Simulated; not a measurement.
# O3VCu, a composed functional: a self-consistent calculation at fixed positions

Program: an electronic-structure code (development build), plane waves with its own PAW datasets. The cell is strained, with displaced atoms. It was generated, and needn't be a real material.

## Input

Lengths are in Å, energies in eV and positions fractional. Keys for the starting density, mixing and convergence are left out.

```yaml
crystal:
  lattice:
    - [4.956623, -0.006287, -0.007726]
    - [2.364179, 4.8192, -0.001067]
    - [-2.410272, 1.144777, 4.105202]
  atoms:
    - { symbol: O, position: [0.359351, 0.231271, 0.988364] }
    - { symbol: V, position: [0.210115, 0.947246, 0.836334], spin: 2.0 }
    - { symbol: O, position: [0.018464, 0.786937, 0.567662] }
    - { symbol: O, position: [0.293515, 0.764416, 0.206668] }
    - { symbol: Cu, position: [0.228252, 0.426736, 0.370938], spin: -1.0 }
kpoints:
  mp_grid: { grid: [5, 4, 5], shift: [0, 0, 0] }
magnetization:
  spin_polarized: true
scf:
  occupations: { method: fermi_dirac }
hamiltonian:
  pseudopotentials: { kind: paw }
  xc:
    exchange: hjs_pbesol
    correlation: pbesol
    exx: { coeff: 0.238, omega: 0.165 }
basis:
  ecutwfc: 420
```

## Result

- Free energy: -11171.1011 eV per cell, -2234.2202 eV per atom (its zero depends on the PAW datasets)
- Energy extrapolated to zero smearing: -11171.0983 eV per cell
- Valence electrons: 50
- k-points at the start of the run: 51
- Spin: collinear
- Total spin moment of the cell: about 0.0 μB

Electrons near each atom are the smooth valence density's integral over a sphere (radii in Å: O 0.95, V 1.40, Cu 1.40). The spheres may overlap, only waves up to 11 Å⁻¹ are summed, and the values aren't ionic charges. The spin moments are the program's own, from other spheres that don't overlap.

| Atom | Electrons | Spin moment, μB |
|---|---|---|
| O 1 | 5.46 | -0.32 |
| V 2 | 13.06 | 0.81 |
| O 3 | 5.63 | -0.23 |
| O 4 | 5.51 | -0.42 |
| Cu 5 | 17.80 | -0.44 |

Long-wave Fourier components of the smooth valence density, as the integral over the cell of the density times exp(-iG·r), in electrons:

| h k l | d, Å | Re | Im |
|---|---|---|---|
| 0 1 0 | 4.645 | -2.84 | 1.30 |
| 0 0 1 | 4.101 | -4.06 | -5.88 |
| 1 0 -1 | 4.085 | -0.89 | -2.59 |
| 1 1 0 | 4.070 | -1.44 | 11.2 |
| 1 0 0 | 3.729 | 4.87 | -33.8 |
| 1 1 -1 | 3.613 | -7.83 | -21.3 |
| 0 1 1 | 3.590 | 9.26 | 15.5 |
| 0 1 -1 | 2.732 | 16.1 | -16.5 |
| 1 -1 -1 | 2.712 | -20.7 | -12.6 |
| 1 2 0 | 2.658 | 18.0 | -1.59 |
| 2 1 -1 | 2.477 | -14.4 | -3.51 |
| 1 1 1 | 2.476 | 13.6 | -6.57 |
| 1 0 -2 | 2.448 | -17.2 | 3.06 |
| 1 -1 0 | 2.383 | 2.94 | -0.18 |

This state isn't known to be the ground state. A hybrid can settle in a wrong state on a partly filled d or f shell, so these values are doubtful.
